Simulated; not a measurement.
# K2LiAlF6, PBE: a self-consistent calculation at fixed positions

Program: an electronic-structure code (development build), plane waves with its own PAW datasets. The cell is strained, with displaced atoms. It was generated, and needn't be a real material.

## Input

Lengths are in Å, energies in eV and positions fractional. Keys for the starting density, mixing and convergence are left out.

```yaml
crystal:
  lattice:
    - [0.052867, 4.028238, 3.928361]
    - [4.092764, 0.036851, 3.944378]
    - [4.08047, 4.03196, 0.049145]
  atoms:
    - { symbol: K, position: [0.239412, 0.25471, 0.269948] }
    - { symbol: K, position: [0.726742, 0.772821, 0.761565] }
    - { symbol: Li, position: [0.484394, 0.500533, 0.511706] }
    - { symbol: Al, position: [0.010264, 0.032089, 0.984295] }
    - { symbol: F, position: [0.79028, 0.237307, 0.230111] }
    - { symbol: F, position: [0.211753, 0.776922, 0.231375] }
    - { symbol: F, position: [0.222859, 0.771392, 0.766901] }
    - { symbol: F, position: [0.766945, 0.229593, 0.771867] }
    - { symbol: F, position: [0.245957, 0.217168, 0.773301] }
    - { symbol: F, position: [0.763052, 0.790264, 0.223575] }
kpoints:
  mp_grid: { grid: [4, 4, 4], shift: [0.5, 0.5, 0.5] }
magnetization:
  spin_polarized: false
scf:
  occupations: { method: fermi_dirac }
  lower_state_search: "off"
hamiltonian:
  pseudopotentials: { kind: paw }
  xc: pbe
basis:
  ecutwfc: 420
```

## Result

- Free energy: -8682.7621 eV per cell, -868.2762 eV per atom (its zero depends on the PAW datasets)
- Energy extrapolated to zero smearing: -8682.7621 eV per cell
- Valence electrons: 66
- k-points at the start of the run: 32
- Spin: not polarised

Electrons near each atom are the smooth valence density's integral over a sphere (radii in Å: K 1.40, Li 1.40, Al 1.40, F 0.96). The spheres may overlap, only waves up to 11 Å⁻¹ are summed, and the values aren't ionic charges.

| Atom | Electrons |
|---|---|
| K 1 | 7.86 |
| K 2 | 7.86 |
| Li 3 | 2.82 |
| Al 4 | 4.67 |
| F 5 | 6.76 |
| F 6 | 6.77 |
| F 7 | 6.74 |
| F 8 | 6.76 |
| F 9 | 6.82 |
| F 10 | 6.74 |

Long-wave Fourier components of the smooth valence density, as its integral over the cell times exp(-iG·r), in electrons:

| h k l | d, Å | Re | Im |
|---|---|---|---|
| 1 1 1 | 4.664 | 2.88 | -0.18 |
| 0 1 0 | 4.608 | 5.99 | -0.34 |
| 0 0 1 | 4.588 | 3.79 | 0.27 |
| 1 0 0 | 4.583 | 4.11 | -0.29 |
| 0 1 1 | 4.060 | 3.38 | 1.72 |
| 1 0 1 | 4.011 | 3.41 | -1.31 |
| 1 1 0 | 3.911 | 3.31 | 0.04 |
| 1 1 2 | 2.868 | 1.34 | -1.94 |
| 1 2 1 | 2.840 | 1.59 | 0.05 |
| 1 -1 0 | 2.839 | 1.69 | 1.27 |
| 2 1 1 | 2.812 | 1.39 | -0.98 |
| 1 0 -1 | 2.794 | 1.40 | 3.90 |
| 0 1 -1 | 2.789 | 1.98 | 0.19 |
| 1 2 2 | 2.457 | -0.41 | 0.06 |

This state isn't known to be the ground state.
